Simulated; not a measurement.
# Cs2InAgCl6, a composed functional: a self-consistent calculation at fixed positions

Program: an electronic-structure code (development build), plane waves with its own PAW datasets. The cell is strained, with displaced atoms. It was generated, and needn't be a real material.

## Input

Lengths are in Å, energies in eV and positions fractional. Keys for the starting density, mixing and convergence are left out.

```yaml
crystal:
  lattice:
    - [0.026875, 5.21271, 5.153963]
    - [5.174369, 0.037498, 5.14334]
    - [5.149742, 5.17746, 0.062125]
  atoms:
    - { symbol: Cs, position: [0.245223, 0.240946, 0.238283] }
    - { symbol: Cs, position: [0.720811, 0.779547, 0.757627] }
    - { symbol: In, position: [0.995794, 0.001708, 0.989035] }
    - { symbol: Ag, position: [0.508694, 0.47921, 0.515723] }
    - { symbol: Cl, position: [0.77487, 0.203678, 0.24773] }
    - { symbol: Cl, position: [0.228992, 0.747595, 0.262017] }
    - { symbol: Cl, position: [0.237954, 0.756309, 0.766955] }
    - { symbol: Cl, position: [0.757958, 0.230692, 0.757429] }
    - { symbol: Cl, position: [0.252072, 0.233198, 0.768458] }
    - { symbol: Cl, position: [0.752952, 0.758969, 0.236676] }
kpoints:
  mp_grid: { grid: [3, 3, 3], shift: [0.5, 0.0, 0.0] }
magnetization:
  spin_polarized: false
scf:
  occupations: { method: fermi_dirac }
  lower_state_search: "off"
hamiltonian:
  pseudopotentials: { kind: paw }
  xc: { exchange: r2scan, correlation: pbe }
basis:
  ecutwfc: 500
```

## Result

- Free energy: -31104.5910 eV per cell, -3110.4591 eV per atom (its zero depends on the PAW datasets)
- Energy extrapolated to zero smearing: -31104.5910 eV per cell
- Valence electrons: 92
- k-points at the start of the run: 14
- Spin: not polarised

Electrons near each atom are the smooth valence density's integral over a sphere (radii in Å: Cs 1.40, In 1.40, Ag 1.40, Cl 1.28). The spheres may overlap, only waves up to 11 Å⁻¹ are summed, and the values aren't ionic charges.

| Atom | Electrons |
|---|---|
| Cs 1 | 6.70 |
| Cs 2 | 6.70 |
| In 3 | 11.47 |
| Ag 4 | 17.91 |
| Cl 5 | 6.32 |
| Cl 6 | 6.27 |
| Cl 7 | 6.31 |
| Cl 8 | 6.33 |
| Cl 9 | 6.31 |
| Cl 10 | 6.30 |

Long-wave Fourier components of the smooth valence density, as its integral over the cell times exp(-iG·r), in electrons:

| h k l | d, Å | Re | Im |
|---|---|---|---|
| 1 1 1 | 5.992 | -6.04 | 1.24 |
| 1 0 0 | 5.951 | -4.50 | 1.05 |
| 0 1 0 | 5.934 | -0.77 | -2.02 |
| 0 0 1 | 5.896 | -3.45 | 2.29 |
| 1 0 1 | 5.176 | 25.7 | -4.03 |
| 0 1 1 | 5.148 | 26.4 | 1.02 |
| 1 1 0 | 5.117 | 25.7 | 2.98 |
| 2 1 1 | 3.665 | 22.1 | 0.61 |
| 1 1 2 | 3.651 | 21.9 | 0.11 |
| 1 -1 0 | 3.650 | 22.2 | 0.38 |
| 1 2 1 | 3.648 | 22.3 | 1.57 |
| 0 1 -1 | 3.614 | 21.6 | 1.91 |
| 1 0 -1 | 3.611 | 22.0 | 1.87 |
| 2 1 2 | 3.132 | -5.87 | 3.78 |

This state isn't known to be the ground state.
